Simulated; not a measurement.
# Sr2N, a composed functional: a self-consistent calculation at fixed positions

Program: an electronic-structure code (development build), plane waves with its own PAW datasets. The cell is a known structure type with other elements put in, at an estimated volume. It was generated, and needn't be a real material.

## Input

Lengths are in Å, energies in eV and positions fractional. Keys for the starting density, mixing and convergence are left out.

```yaml
crystal:
  lattice:
    - [1.926091, 3.336086, 0.0]
    - [-1.926091, 3.336086, 0.0]
    - [-1.926091, 1.112025, 6.716439]
  atoms:
    - { symbol: Sr, position: [0.26631, 0.46738, 0.79893] }
    - { symbol: Sr, position: [0.73369, 0.53262, 0.20107] }
    - { symbol: "N", position: [0.0, 0.0, 0.9999] }
kpoints:
  mp_grid: { grid: [3, 3, 2], shift: [0, 0, 0] }
magnetization:
  spin_polarized: false
scf:
  occupations: { method: fermi_dirac }
hamiltonian:
  pseudopotentials: { kind: paw }
  xc: { exchange: pbe, correlation: pbe, exx: { coeff: 0.186 } }
basis:
  ecutwfc: 420
```

## Result

The hybrid ran on the mesh above. Its free energy and density were then corrected to a 6×6×3 mesh, by adding the change that a PBE run showed between the two meshes.

- Free energy: -7477.3751 eV per cell, -2492.4584 eV per atom (its zero depends on the PAW datasets)
- Valence electrons: 25
- k-points at the start of the run: 8
- Spin: not polarised

Electrons near each atom are the smooth valence density's integral over a sphere (radii in Å: Sr 1.40, N 1.02). The spheres may overlap, only waves up to 11 Å⁻¹ are summed, and the values aren't ionic charges.

| Atom | Electrons |
|---|---|
| Sr 1 | 8.11 |
| Sr 2 | 8.11 |
| N 3 | 4.72 |

Long-wave Fourier components of the smooth valence density, as its integral over the cell times exp(-iG·r), in electrons:

| h k l | d, Å | Re | Im |
|---|---|---|---|
| 0 0 1 | 6.716 | 9.90 | 0.00 |
| 0 0 2 | 3.358 | -4.52 | 0.01 |
| 0 1 1 | 3.291 | 2.89 | 0.00 |
| 1 1 0 | 3.291 | 2.89 | 0.00 |
| 1 0 0 | 3.291 | 2.89 | 0.00 |
| 0 1 0 | 3.167 | -5.95 | 0.00 |
| 1 1 1 | 3.167 | -5.95 | 0.00 |
| 1 0 -1 | 3.167 | -5.95 | 0.00 |
| 1 0 1 | 2.781 | 11.2 | 0.00 |
| 1 1 -1 | 2.781 | 11.2 | 0.00 |
| 0 1 2 | 2.781 | 11.2 | 0.00 |
| 0 1 -1 | 2.570 | -0.76 | 0.00 |
| 1 0 -2 | 2.570 | -0.76 | 0.00 |
| 1 1 2 | 2.570 | -0.76 | 0.00 |

This state isn't known to be the ground state.
